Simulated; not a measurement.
# SeRb2Br6, PBEsol: a self-consistent calculation at fixed positions

Program: an electronic-structure code (development build), plane waves with its own PAW datasets. The cell is a known structure type with other elements put in, then strained and with its atoms displaced. It was generated, and needn't be a real material.

## Input

Lengths are in Å, energies in eV and positions fractional. Keys for the starting density, mixing and convergence are left out.

```yaml
crystal:
  lattice:
    - [0.016292, 5.255434, 5.24261]
    - [5.276976, -0.011154, 5.270056]
    - [5.269464, 5.275368, -0.003642]
  atoms:
    - { symbol: Se, position: [0.956446, 0.992623, 0.069731] }
    - { symbol: Rb, position: [0.238987, 0.257241, 0.278623] }
    - { symbol: Rb, position: [0.752747, 0.755225, 0.751616] }
    - { symbol: Br, position: [0.711826, 0.230816, 0.263397] }
    - { symbol: Br, position: [0.275923, 0.78334, 0.230381] }
    - { symbol: Br, position: [0.224123, 0.808555, 0.74034] }
    - { symbol: Br, position: [0.741082, 0.240147, 0.773892] }
    - { symbol: Br, position: [0.273072, 0.24791, 0.70668] }
    - { symbol: Br, position: [0.809749, 0.771203, 0.193651] }
kpoints:
  mp_grid: { grid: [3, 3, 3], shift: [0.5, 0.5, 0.5] }
magnetization:
  spin_polarized: false
scf:
  occupations: { method: fermi_dirac }
  lower_state_search: "off"
hamiltonian:
  pseudopotentials: { kind: paw }
  xc: pbesol
basis:
  ecutwfc: 420
```

## Result

- Free energy: -28282.5704 eV per cell, -3142.5078 eV per atom (its zero depends on the PAW datasets)
- Energy extrapolated to zero smearing: -28282.5624 eV per cell
- Valence electrons: 76
- k-points at the start of the run: 14
- Spin: not polarised

Electrons near each atom are the smooth valence density's integral over a sphere (radii in Å: Se 1.40, Rb 1.40, Br 1.40). The spheres may overlap, only waves up to 11 Å⁻¹ are summed, and the values aren't ionic charges.

| Atom | Electrons |
|---|---|
| Se 1 | 15.35 |
| Rb 2 | 7.45 |
| Rb 3 | 7.44 |
| Br 4 | 6.13 |
| Br 5 | 6.01 |
| Br 6 | 6.04 |
| Br 7 | 6.00 |
| Br 8 | 6.04 |
| Br 9 | 6.46 |

Long-wave Fourier components of the smooth valence density, as its integral over the cell times exp(-iG·r), in electrons:

| h k l | d, Å | Re | Im |
|---|---|---|---|
| 0 1 0 | 6.097 | 19.2 | -0.04 |
| 0 0 1 | 6.085 | 12.7 | -5.15 |
| 1 1 1 | 6.080 | 17.5 | -1.49 |
| 1 0 0 | 6.055 | 13.7 | 2.96 |
| 1 0 1 | 5.271 | 10.4 | 1.97 |
| 0 1 1 | 5.265 | 9.90 | -0.34 |
| 1 1 0 | 5.258 | 10.1 | 7.19 |
| 0 1 -1 | 3.734 | 13.6 | 8.67 |
| 1 2 1 | 3.729 | 15.0 | -3.10 |
| 1 1 2 | 3.728 | 12.2 | -5.33 |
| 1 -1 0 | 3.722 | 14.5 | -0.73 |
| 1 0 -1 | 3.712 | 12.7 | 11.4 |
| 2 1 1 | 3.712 | 14.6 | 6.48 |
| 1 0 2 | 3.183 | 8.25 | -6.46 |

This state isn't known to be the ground state.
